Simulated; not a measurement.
# Ge2Cu4Mg2Se8, a composed functional: a self-consistent calculation at fixed positions

Program: an electronic-structure code (development build), plane waves with its own PAW datasets. The cell is a known structure type with other elements put in, at an estimated volume. It was generated, and needn't be a real material.

## Input

Lengths are in Å, energies in eV and positions fractional. Keys for the starting density, mixing and convergence are left out.

```yaml
crystal:
  lattice:
    - [8.061637, 0.0, 0.0]
    - [0.0, 6.889846, 0.0]
    - [0.0, 0.0, 6.595885]
  atoms:
    - { symbol: Ge, position: [0.0, 0.3233, 0.0018] }
    - { symbol: Ge, position: [0.5, 0.6767, 0.5018] }
    - { symbol: Cu, position: [0.25326, 0.17867, 0.4933] }
    - { symbol: Cu, position: [0.24674, 0.82133, 0.9933] }
    - { symbol: Cu, position: [0.74674, 0.17867, 0.4933] }
    - { symbol: Cu, position: [0.75326, 0.82133, 0.9933] }
    - { symbol: Mg, position: [0.0, 0.6538, 0.505] }
    - { symbol: Mg, position: [0.5, 0.3462, 0.005] }
    - { symbol: Se, position: [0.23096, 0.16073, 0.12308] }
    - { symbol: Se, position: [0.26904, 0.83927, 0.62308] }
    - { symbol: Se, position: [0.76904, 0.16073, 0.12308] }
    - { symbol: Se, position: [0.73096, 0.83927, 0.62308] }
    - { symbol: Se, position: [0.0, 0.30609, 0.65144] }
    - { symbol: Se, position: [0.5, 0.69391, 0.15144] }
    - { symbol: Se, position: [0.0, 0.64227, 0.1092] }
    - { symbol: Se, position: [0.5, 0.35773, 0.6092] }
kpoints:
  mp_grid: { grid: [3, 3, 3], shift: [0.5, 0.5, 0.0] }
magnetization:
  spin_polarized: false
scf:
  occupations: { method: methfessel_paxton, width: 0.0497 }
  lower_state_search: "off"
hamiltonian:
  pseudopotentials: { kind: paw }
  xc: { exchange: rpbe, correlation: pbe }
basis:
  ecutwfc: 420
```

## Result

- Free energy: -82784.2469 eV per cell, -5174.0154 eV per atom (its zero depends on the PAW datasets)
- Energy extrapolated to zero smearing: -82784.2469 eV per cell
- Valence electrons: 252
- k-points at the start of the run: 8
- Spin: not polarised

Electrons near each atom are the smooth valence density's integral over a sphere (radii in Å: Ge 1.40, Cu 1.40, Mg 1.40, Se 1.40). The spheres may overlap, only waves up to 11 Å⁻¹ are summed, and the values aren't ionic charges.

| Atom | Electrons |
|---|---|
| Ge 1 | 13.28 |
| Ge 2 | 13.28 |
| Cu 3 | 18.48 |
| Cu 4 | 18.48 |
| Cu 5 | 18.48 |
| Cu 6 | 18.48 |
| Mg 7 | 8.90 |
| Mg 8 | 8.90 |
| Se 9 | 15.19 |
| Se 10 | 15.19 |
| Se 11 | 15.19 |
| Se 12 | 15.19 |
| Se 13 | 15.21 |
| Se 14 | 15.21 |
| Se 15 | 15.21 |
| Se 16 | 15.21 |

Long-wave Fourier components of the smooth valence density, as its integral over the cell times exp(-iG·r), in electrons:

| h k l | d, Å | Re | Im |
|---|---|---|---|
| 0 1 0 | 6.890 | 12.2 | 0.00 |
| 1 1 0 | 5.238 | 0.00 | -16.2 |
| 1 -1 0 | 5.238 | 0.00 | 16.2 |
| 1 0 1 | 5.105 | 18.3 | 0.70 |
| 1 0 -1 | 5.105 | 18.3 | -0.70 |
| 0 1 1 | 4.764 | -1.14 | 24.6 |
| 0 1 -1 | 4.764 | 1.14 | 24.6 |
| 1 1 1 | 4.102 | -5.18 | 0.50 |
| 1 1 -1 | 4.102 | -5.18 | -0.50 |
| 1 -1 1 | 4.102 | -5.18 | 0.50 |
| 1 -1 -1 | 4.102 | -5.18 | -0.50 |
| 2 0 0 | 4.031 | -25.8 | 0.00 |
| 2 1 0 | 3.479 | -92.2 | 0.00 |
| 2 -1 0 | 3.479 | -92.2 | 0.00 |

This state isn't known to be the ground state.
